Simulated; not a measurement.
# Pd2Si2Th, a composed functional: a self-consistent calculation at fixed positions

Program: an electronic-structure code (development build), plane waves with its own PAW datasets. The cell matches entry 1539346 of the Crystallography Open Database, at 0.966 times its volume per atom.

## Input

Lengths are in Å, energies in eV and positions fractional. Keys for the starting density, mixing and convergence are left out.

```yaml
crystal:
  lattice:
    - [-2.06935466, 2.06935466, 4.90279394]
    - [2.06935466, -2.06935466, 4.90279394]
    - [2.06935466, 2.06935466, -4.90279394]
  atoms:
    - { symbol: Pd, position: [0.75, 0.25, 0.5], spin: 1.0 }
    - { symbol: Pd, position: [0.25, 0.75, 0.5], spin: 1.0 }
    - { symbol: Si, position: [0.375, 0.375, 0.0] }
    - { symbol: Si, position: [0.625, 0.625, 0.0] }
    - { symbol: Th, position: [0.0, 0.0, 0.0] }
kpoints:
  mp_grid: { grid: [3, 3, 4], shift: [0, 0, 0] }
magnetization:
  spin_polarized: true
scf:
  occupations: { method: fermi_dirac }
hamiltonian:
  pseudopotentials: { kind: paw }
  xc:
    exchange: pbe
    correlation: pbe
    exx: [{ coeff: 0.284, omega: 0.599 }, { coeff: 0.128 }]
basis:
  ecutwfc: 420
```

## Result

The hybrid ran on the mesh above. Its free energy and density were then corrected to a 5×5×6 mesh, by adding the change that a PBE run showed between the two meshes.

- Free energy: -28462.9689 eV per cell, -5692.5938 eV per atom (its zero depends on the PAW datasets)
- Valence electrons: 56
- k-points at the start of the run: 14
- Spin: collinear, with every site's spin moment under 0.01 μB

Electrons near each atom are the smooth valence density's integral over a sphere (radii in Å: Pd 1.40, Si 1.40, Th 1.40). The spheres may overlap, only waves up to 11 Å⁻¹ are summed, and the values aren't ionic charges.

| Atom | Electrons |
|---|---|
| Pd 1 | 17.79 |
| Pd 2 | 17.79 |
| Si 3 | 3.85 |
| Si 4 | 3.85 |
| Th 5 | 8.48 |

Long-wave Fourier components of the smooth valence density, as its integral over the cell times exp(-iG·r), in electrons:

| h k l | d, Å | Re | Im |
|---|---|---|---|
| 1 1 -1 | 4.903 | -22.7 | 0.00 |
| 0 1 0 | 3.813 | 3.04 | 0.00 |
| 0 1 -1 | 3.813 | 3.05 | 0.00 |
| 1 0 0 | 3.813 | 3.04 | 0.00 |
| 1 0 -1 | 3.813 | 3.05 | 0.00 |
| 0 0 1 | 2.926 | -17.4 | 0.00 |
| 1 -1 0 | 2.926 | -17.4 | 0.00 |
| 1 2 -2 | 2.565 | 3.37 | 0.00 |
| 1 2 -1 | 2.565 | 3.37 | 0.00 |
| 2 1 -2 | 2.565 | 3.37 | 0.00 |
| 2 1 -1 | 2.565 | 3.37 | 0.00 |
| 0 2 -1 | 2.513 | 22.2 | 0.00 |
| 1 1 0 | 2.513 | 22.2 | 0.00 |
| 1 1 -2 | 2.513 | 22.2 | 0.00 |

This state isn't known to be the ground state.
